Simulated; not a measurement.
# Ba2Ti2O6, r2SCAN: a self-consistent calculation at fixed positions

Program: an electronic-structure code (development build), plane waves with its own PAW datasets. The cell matches entry 9014230 of the Crystallography Open Database, at 0.974 times its volume per atom.

## Input

Lengths are in Å, energies in eV and positions fractional. Keys for the starting density, mixing and convergence are left out.

```yaml
crystal:
  lattice:
    - [3.97942939, 3.968328, 0.0]
    - [3.95726627, -3.968328, 0.0]
    - [0.01108156, 0.01105182, 3.96831809]
  atoms:
    - { symbol: Ba, position: [0.0, 0.0, 0.0] }
    - { symbol: Ba, position: [0.5, 0.5, 0.0] }
    - { symbol: Ti, position: [0.488, 0.0, 0.488] }
    - { symbol: Ti, position: [0.988, 0.5, 0.488] }
    - { symbol: O, position: [0.0116, 0.5, 0.0195] }
    - { symbol: O, position: [0.5116, 0.0, 0.0195] }
    - { symbol: O, position: [0.26555, 0.75395, 0.5116] }
    - { symbol: O, position: [0.76555, 0.25395, 0.5116] }
    - { symbol: O, position: [0.26555, 0.24605, 0.5116] }
    - { symbol: O, position: [0.76555, 0.74605, 0.5116] }
kpoints:
  mp_grid: { grid: [3, 3, 5], shift: [0.0, 0.5, 0.5] }
magnetization:
  spin_polarized: false
scf:
  occupations: { method: fermi_dirac, width: 0.0197 }
hamiltonian:
  pseudopotentials: { kind: paw }
  xc: r2scan
basis:
  ecutwfc: 500
```

## Result

- Free energy: -20367.5752 eV per cell, -2036.7575 eV per atom (its zero depends on the PAW datasets)
- Energy extrapolated to zero smearing: -20367.5752 eV per cell
- Valence electrons: 80
- k-points at the start of the run: 16
- Spin: not polarised

Electrons near each atom are the smooth valence density's integral over a sphere (radii in Å: Ba 1.40, Ti 1.40, O 0.95). The spheres may overlap, only waves up to 11 Å⁻¹ are summed, and the values aren't ionic charges.

| Atom | Electrons |
|---|---|
| Ba 1 | 7.45 |
| Ba 2 | 7.45 |
| Ti 3 | 12.02 |
| Ti 4 | 12.02 |
| O 5 | 5.77 |
| O 6 | 5.77 |
| O 7 | 5.77 |
| O 8 | 5.77 |
| O 9 | 5.77 |
| O 10 | 5.77 |

Long-wave Fourier components of the smooth valence density, as its integral over the cell times exp(-iG·r), in electrons:

| h k l | d, Å | Re | Im |
|---|---|---|---|
| 0 0 1 | 3.968 | -17.0 | -1.09 |
| 1 -1 0 | 3.968 | -17.0 | -1.09 |
| 1 1 0 | 3.968 | -17.0 | -1.09 |
| 1 1 1 | 2.810 | 11.0 | 4.25 |
| 1 -1 1 | 2.810 | 11.0 | 4.25 |
| 2 0 0 | 2.810 | 11.0 | 4.25 |
| 1 -1 -1 | 2.802 | 10.8 | 0.00 |
| 1 1 -1 | 2.802 | 10.8 | 0.00 |
| 0 2 0 | 2.802 | 10.8 | 0.00 |
| 2 0 1 | 2.297 | 13.6 | -8.44 |
| 0 2 1 | 2.289 | 13.9 | -2.82 |
| 0 2 -1 | 2.289 | 13.9 | 2.82 |
| 2 0 -1 | 2.289 | 13.9 | -2.82 |
| 0 0 2 | 1.984 | 28.9 | -1.87 |

This state isn't known to be the ground state.
